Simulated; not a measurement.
# Zr3Si6, PBE: a self-consistent calculation at fixed positions

Program: an electronic-structure code (development build), plane waves with its own PAW datasets. The cell is a slab in vacuum. It was generated, and needn't be a real material.

## Input

Lengths are in Å, energies in eV and positions fractional. Keys for the starting density, mixing and convergence are left out.

```yaml
crystal:
  lattice:
    - [3.800353, 0.0, 0.0]
    - [0.111449, 3.431919, 0.0]
    - [0.0, 0.0, 17.624522]
  atoms:
    - { symbol: Zr, position: [0.976142, 0.936445, 0.029961] }
    - { symbol: Zr, position: [0.987491, 0.358185, 0.198764] }
    - { symbol: Zr, position: [0.992121, 0.858302, 0.378856] }
    - { symbol: Si, position: [0.479077, 0.883117, 0.142037] }
    - { symbol: Si, position: [0.480894, 0.332089, 0.321666] }
    - { symbol: Si, position: [0.461835, 0.776585, 0.487233] }
    - { symbol: Si, position: [0.490581, 0.409211, 0.086202] }
    - { symbol: Si, position: [0.480676, 0.835147, 0.262067] }
    - { symbol: Si, position: [0.463755, 0.28233, 0.437502] }
kpoints:
  mp_grid: { grid: [5, 5, 1], shift: [0.5, 0.0, 0.0] }
magnetization:
  spin_polarized: false
scf:
  occupations: { method: fermi_dirac }
  lower_state_search: "off"
hamiltonian:
  pseudopotentials: { kind: paw }
  xc: pbe
basis:
  ecutwfc: 420
```

## Result

- Free energy: -16359.5377 eV per cell, -1817.7264 eV per atom (its zero depends on the PAW datasets)
- Energy extrapolated to zero smearing: -16359.4558 eV per cell
- Valence electrons: 60
- k-points at the start of the run: 13
- Spin: not polarised

Electrons near each atom are the smooth valence density's integral over a sphere (radii in Å: Zr 1.40, Si 1.40). The spheres may overlap, only waves up to 11 Å⁻¹ are summed, and the values aren't ionic charges.

| Atom | Electrons |
|---|---|
| Zr 1 | 10.13 |
| Zr 2 | 10.39 |
| Zr 3 | 10.45 |
| Si 4 | 4.80 |
| Si 5 | 4.74 |
| Si 6 | 4.19 |
| Si 7 | 4.47 |
| Si 8 | 4.66 |
| Si 9 | 4.80 |

Long-wave Fourier components of the smooth valence density, as its integral over the cell times exp(-iG·r), in electrons:

| h k l | d, Å | Re | Im |
|---|---|---|---|
| 0 0 1 | 17.625 | 3.04 | -35.5 |
| 0 0 2 | 8.812 | 3.12 | 0.04 |
| 0 0 3 | 5.875 | 3.33 | -11.3 |
| 0 0 4 | 4.406 | 0.43 | 2.18 |
| 1 0 0 | 3.798 | 11.2 | 0.38 |
| 1 0 1 | 3.713 | 5.77 | -5.28 |
| 1 0 -1 | 3.713 | 5.48 | 8.62 |
| 0 0 5 | 3.525 | 12.1 | -3.09 |
| 1 0 2 | 3.488 | 1.21 | 0.44 |
| 1 0 -2 | 3.488 | -0.07 | 0.02 |
| 0 1 0 | 3.432 | 6.03 | 2.75 |
| 0 1 1 | 3.369 | 0.58 | -3.01 |
| 0 1 -1 | 3.369 | 2.20 | -2.28 |
| 0 1 2 | 3.198 | 2.44 | 9.54 |

This state isn't known to be the ground state.
